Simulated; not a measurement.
# Hg4Br4S4Cu4, PBE +U: a self-consistent calculation at fixed positions

Program: an electronic-structure code (development build), plane waves with its own PAW datasets. The cell is a slab in vacuum. It was generated, and needn't be a real material.

## Input

Lengths are in Å, energies in eV and positions fractional. Keys for the starting density, mixing and convergence are left out.

```yaml
crystal:
  lattice:
    - [4.424585, 0.0, 0.0]
    - [0.129689, 10.133671, 0.0]
    - [0.0, 0.0, 24.55944279]
  atoms:
    - { symbol: Hg, position: [0.493877, 0.246325, 0.35166846] }
    - { symbol: Hg, position: [0.497616, 0.729502, 0.56110189] }
    - { symbol: Br, position: [0.995315, 0.223344, 0.6363974] }
    - { symbol: Br, position: [0.002282, 0.72309, 0.65390094] }
    - { symbol: Hg, position: [0.508002, 0.490199, 0.45726297] }
    - { symbol: Hg, position: [0.504657, 0.991096, 0.45630273] }
    - { symbol: S, position: [0.510226, 0.479101, 0.35829703] }
    - { symbol: S, position: [0.49479, 0.49487, 0.55125699] }
    - { symbol: S, position: [0.492166, 0.966949, 0.55454412] }
    - { symbol: S, position: [0.505978, 0.01107, 0.36203227] }
    - { symbol: Br, position: [0.001993, 0.235116, 0.47033486] }
    - { symbol: Br, position: [0.988975, 0.742766, 0.44219688] }
    - { symbol: Cu, position: [0.99868, 0.577145, 0.34722031], spin: 1.0 }
    - { symbol: Cu, position: [0.002569, 0.411466, 0.56746858], spin: 1.0 }
    - { symbol: Cu, position: [0.998731, 0.058566, 0.56810971], spin: 1.0 }
    - { symbol: Cu, position: [0.991738, 0.919916, 0.34609906], spin: 1.0 }
kpoints:
  mp_grid: { grid: [4, 2, 1], shift: [0.5, 0.0, 0.0] }
magnetization:
  spin_polarized: true
scf:
  occupations: { method: fermi_dirac }
hamiltonian:
  pseudopotentials: { kind: paw }
  xc: pbe
  hubbard:
    sites: [{ species: Cu, l: d, u_eff: 1.32 }]
    projectors: all-electron-ortho-atomic
efield:
  axis: 3
  dipole_correction: true
basis:
  ecutwfc: 420
```

## Result

- Free energy: -96496.2258 eV per cell, -6031.0141 eV per atom (its zero depends on the PAW datasets)
- Energy extrapolated to zero smearing: -96496.1398 eV per cell
- Valence electrons: 208
- k-points at the start of the run: 4
- Spin: collinear, with every site's spin moment under 0.01 μB

Electrons near each atom are the smooth valence density's integral over a sphere (radii in Å: Hg 1.40, Br 1.40, S 1.32, Cu 1.40). The spheres may overlap, only waves up to 11 Å⁻¹ are summed, and the values aren't ionic charges.

| Atom | Electrons |
|---|---|
| Hg 1 | 18.60 |
| Hg 2 | 18.55 |
| Br 3 | 6.04 |
| Br 4 | 5.92 |
| Hg 5 | 18.62 |
| Hg 6 | 18.62 |
| S 7 | 5.38 |
| S 8 | 5.43 |
| S 9 | 5.33 |
| S 10 | 5.43 |
| Br 11 | 6.01 |
| Br 12 | 5.98 |
| Cu 13 | 18.15 |
| Cu 14 | 18.26 |
| Cu 15 | 18.35 |
| Cu 16 | 18.16 |

Long-wave Fourier components of the smooth valence density, as its integral over the cell times exp(-iG·r), in electrons:

| h k l | d, Å | Re | Im |
|---|---|---|---|
| 0 0 1 | 24.559 | -165 | -32.5 |
| 0 0 2 | 12.280 | 67.6 | 30.1 |
| 0 1 0 | 10.134 | -0.40 | 0.79 |
| 0 1 1 | 9.368 | -1.24 | -1.02 |
| 0 1 -1 | 9.368 | 2.11 | 0.11 |
| 0 0 3 | 8.187 | 15.9 | 9.09 |
| 0 1 2 | 7.816 | 1.03 | 0.94 |
| 0 1 -2 | 7.816 | -2.22 | -0.54 |
| 0 1 3 | 6.368 | 0.61 | -1.79 |
| 0 1 -3 | 6.368 | 1.20 | -0.57 |
| 0 0 4 | 6.140 | -40.7 | -52.1 |
| 0 1 4 | 5.251 | -1.52 | 3.64 |
| 0 1 -4 | 5.251 | -0.90 | 2.32 |
| 0 2 0 | 5.067 | 36.5 | 0.85 |

This state isn't known to be the ground state.
